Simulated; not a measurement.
# In2Te4K2, PBE with spin-orbit coupling: a self-consistent calculation at fixed positions

Program: an electronic-structure code (development build), plane waves with its own PAW datasets. The cell is a known structure type with other elements put in, at an estimated volume, with no exact symmetry. It was generated, and needn't be a real material.

## Input

Lengths are in Å, energies in eV and positions fractional. Keys for the starting density, mixing and convergence are left out.

```yaml
crystal:
  lattice:
    - [-4.18776108, 4.21826634, 3.68761515]
    - [4.18547233, -4.18166043, 3.64277436]
    - [4.19274395, 4.1866443, -3.64541229]
  atoms:
    - { symbol: In, position: [0.763591, 0.30581, 0.540236] }
    - { symbol: In, position: [0.240421, 0.730608, 0.499101] }
    - { symbol: Te, position: [0.64672, 0.158802, 0.878632] }
    - { symbol: Te, position: [0.164643, 0.315985, 0.46512] }
    - { symbol: Te, position: [0.340251, 0.843498, 0.165806] }
    - { symbol: Te, position: [0.784589, 0.628412, 0.498354] }
    - { symbol: K, position: [0.251938, 0.280331, 0.029728] }
    - { symbol: K, position: [0.717835, 0.749307, 0.971925] }
kpoints:
  mp_grid: { grid: [3, 3, 3], shift: [0.5, 0.0, 0.5] }
magnetization:
  noncollinear: true
  spin_orbit: true
scf:
  occupations: { method: fermi_dirac }
hamiltonian:
  pseudopotentials: { kind: paw_fr }
  xc: pbe
basis:
  ecutwfc: 420
```

## Result

- Free energy: -42209.1885 eV per cell, -5276.1486 eV per atom (its zero depends on the PAW datasets)
- Energy extrapolated to zero smearing: -42209.1879 eV per cell
- Valence electrons: 108
- k-points at the start of the run: 14
- Spin: spinor wavefunctions, with every site's spin moment under 0.01 μB

Electrons near each atom are the smooth valence density's integral over a sphere (radii in Å: In 1.40, Te 1.40, K 1.40). The spheres may overlap, only waves up to 11 Å⁻¹ are summed, and the values aren't ionic charges.

| Atom | Electrons |
|---|---|
| In 1 | 11.68 |
| In 2 | 11.51 |
| Te 3 | 14.13 |
| Te 4 | 14.21 |
| Te 5 | 14.15 |
| Te 6 | 14.40 |
| K 7 | 7.86 |
| K 8 | 7.86 |

Long-wave Fourier components of the smooth valence density, as the integral over the cell of the density times exp(-iG·r), in electrons:

| h k l | d, Å | Re | Im |
|---|---|---|---|
| 0 0 1 | 5.937 | -17.2 | -2.90 |
| 1 -1 0 | 5.930 | -18.8 | -0.95 |
| 1 0 0 | 5.552 | -5.62 | 0.75 |
| 1 0 -1 | 5.519 | 2.75 | 1.33 |
| 0 1 0 | 5.515 | -6.33 | -2.01 |
| 0 1 -1 | 5.497 | 12.2 | -0.17 |
| 1 -1 1 | 4.202 | 5.73 | 2.07 |
| 1 -1 -1 | 4.189 | -0.40 | 5.58 |
| 1 1 -1 | 3.665 | 12.5 | 8.24 |
| 1 0 1 | 3.356 | -36.1 | -0.42 |
| 2 -1 0 | 3.354 | 32.3 | 3.77 |
| 0 1 1 | 3.345 | 32.2 | -1.35 |
| 2 -1 -1 | 3.344 | -27.6 | -2.35 |
| 1 0 -2 | 3.334 | 21.5 | 5.39 |

This state isn't known to be the ground state.
